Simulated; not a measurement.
# O8Ce2Re2, PBE: a self-consistent calculation at fixed positions

Program: an electronic-structure code (development build), plane waves with its own PAW datasets. The cell is disordered. It was generated, and needn't be a real material.

## Input

Lengths are in Å, energies in eV and positions fractional. Keys for the starting density, mixing and convergence are left out.

```yaml
crystal:
  lattice:
    - [5.45557, 0.706075, -0.160687]
    - [-1.194955, 6.184382, -0.397302]
    - [0.978576, 0.183649, 5.394652]
  atoms:
    - { symbol: O, position: [0.947692, 0.449503, 0.983961] }
    - { symbol: O, position: [0.843264, 0.232412, 0.263435] }
    - { symbol: O, position: [0.257932, 0.980873, 0.451018] }
    - { symbol: O, position: [0.199434, 0.472999, 0.164776] }
    - { symbol: O, position: [0.859604, 0.177822, 0.58234] }
    - { symbol: O, position: [0.022464, 0.707768, 0.160188] }
    - { symbol: O, position: [0.941494, 0.969229, 0.306202] }
    - { symbol: O, position: [0.476994, 0.482296, 0.872154] }
    - { symbol: Ce, position: [0.325661, 0.080452, 0.972619] }
    - { symbol: Ce, position: [0.835995, 0.778405, 0.731664] }
    - { symbol: Re, position: [0.603337, 0.588482, 0.251977] }
    - { symbol: Re, position: [0.206991, 0.406813, 0.5828] }
kpoints:
  mp_grid: { grid: [4, 3, 4], shift: [0.5, 0.0, 0.0] }
magnetization:
  spin_polarized: false
scf:
  occupations: { method: fermi_dirac }
  lower_state_search: "off"
hamiltonian:
  pseudopotentials: { kind: paw }
  xc: pbe
basis:
  ecutwfc: 420
```

## Result

- Free energy: -39402.3829 eV per cell, -3283.5319 eV per atom (its zero depends on the PAW datasets)
- Energy extrapolated to zero smearing: -39402.0573 eV per cell
- Valence electrons: 102
- k-points at the start of the run: 24
- Spin: not polarised

Electrons near each atom are the smooth valence density's integral over a sphere (radii in Å: O 0.95, Ce 1.40, Re 1.40). The spheres may overlap, only waves up to 11 Å⁻¹ are summed, and the values aren't ionic charges.

| Atom | Electrons |
|---|---|
| O 1 | 5.42 |
| O 2 | 5.30 |
| O 3 | 5.36 |
| O 4 | 5.42 |
| O 5 | 5.39 |
| O 6 | 5.41 |
| O 7 | 5.36 |
| O 8 | 5.46 |
| Ce 9 | 9.15 |
| Ce 10 | 9.24 |
| Re 11 | 13.08 |
| Re 12 | 13.06 |

Long-wave Fourier components of the smooth valence density, as its integral over the cell times exp(-iG·r), in electrons:

| h k l | d, Å | Re | Im |
|---|---|---|---|
| 0 1 0 | 6.290 | -15.7 | -2.46 |
| 1 0 0 | 5.432 | 12.1 | -4.35 |
| 0 0 1 | 5.414 | -0.97 | -10.5 |
| 1 -1 0 | 4.220 | 16.1 | 3.76 |
| 0 1 -1 | 4.218 | -11.3 | 2.24 |
| 1 0 1 | 4.157 | -0.82 | -0.45 |
| 1 1 0 | 4.011 | -2.72 | -0.42 |
| 0 1 1 | 3.997 | -2.06 | 6.68 |
| 1 -1 1 | 3.605 | -6.41 | -11.9 |
| 1 0 -1 | 3.577 | -8.95 | 3.08 |
| 1 1 1 | 3.346 | -14.1 | -12.9 |
| 0 2 0 | 3.145 | 14.7 | -1.17 |
| 1 1 -1 | 3.112 | 1.73 | 9.99 |
| 1 -1 -1 | 3.106 | -2.39 | -11.9 |

This state isn't known to be the ground state.
